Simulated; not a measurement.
# B2N2Mg3Ni2, PBE: a self-consistent calculation at fixed positions

Program: an electronic-structure code (development build), plane waves with its own PAW datasets. The cell is a crystal's, with a point defect. It was generated, and needn't be a real material.

## Input

Lengths are in Å, energies in eV and positions fractional. Keys for the starting density, mixing and convergence are left out.

```yaml
crystal:
  lattice:
    - [0.00409, 3.156132, -0.009748]
    - [3.149785, 0.00409, 0.017826]
    - [1.526463, 1.607712, -8.977947]
  atoms:
    - { symbol: B, position: [0.20951, 0.197961, 0.603218] }
    - { symbol: B, position: [0.830503, 0.820597, 0.377199] }
    - { symbol: "N", position: [0.120079, 0.129912, 0.75893] }
    - { symbol: "N", position: [0.881707, 0.892017, 0.223465] }
    - { symbol: Mg, position: [0.371815, 0.37857, 0.255698] }
    - { symbol: Mg, position: [0.627023, 0.633763, 0.742376] }
    - { symbol: Mg, position: [0.982635, 0.985577, 0.995276] }
    - { symbol: Ni, position: [0.260508, 0.765777, 0.486226] }
    - { symbol: Ni, position: [0.754006, 0.240139, 0.498969] }
kpoints:
  mp_grid: { grid: [6, 6, 2], shift: [0.0, 0.5, 0.5] }
magnetization:
  spin_polarized: false
scf:
  occupations: { method: fermi_dirac }
  lower_state_search: "off"
hamiltonian:
  pseudopotentials: { kind: paw }
  xc: pbe
total_charge: -1
basis:
  ecutwfc: 420
```

## Result

- Free energy: -18519.4263 eV per cell, -2057.7140 eV per atom (its zero depends on the PAW datasets)
- Energy extrapolated to zero smearing: -18519.4007 eV per cell
- Valence electrons: 83
- k-points at the start of the run: 36
- Spin: not polarised

Electrons near each atom are the smooth valence density's integral over a sphere (radii in Å: B 1.15, N 1.02, Mg 1.40, Ni 1.38). The spheres may overlap, only waves up to 11 Å⁻¹ are summed, and the values aren't ionic charges.

| Atom | Electrons |
|---|---|
| B 1 | 4.57 |
| B 2 | 4.56 |
| N 3 | 5.22 |
| N 4 | 5.25 |
| Mg 5 | 9.58 |
| Mg 6 | 9.48 |
| Mg 7 | 9.32 |
| Ni 8 | 19.62 |
| Ni 9 | 19.62 |

Long-wave Fourier components of the smooth valence density, as its integral over the cell times exp(-iG·r), in electrons:

| h k l | d, Å | Re | Im |
|---|---|---|---|
| 0 0 1 | 8.981 | -29.1 | -1.53 |
| 0 0 2 | 4.491 | 15.5 | 2.39 |
| 1 0 1 | 3.112 | 3.00 | 1.11 |
| 0 1 0 | 3.108 | 5.73 | 0.58 |
| 1 0 0 | 3.105 | 2.87 | 0.60 |
| 0 1 1 | 3.096 | 2.42 | 1.09 |
| 0 0 3 | 2.994 | -18.8 | -3.23 |
| 0 1 -1 | 2.801 | 7.77 | 0.94 |
| 1 0 2 | 2.799 | 12.8 | 1.00 |
| 1 0 -1 | 2.785 | 12.6 | 1.05 |
| 0 1 2 | 2.775 | 11.2 | 0.44 |
| 0 1 -2 | 2.382 | 15.1 | -0.08 |
| 1 0 3 | 2.378 | 8.62 | 0.48 |
| 1 0 -2 | 2.364 | 8.80 | 0.69 |

This state isn't known to be the ground state.
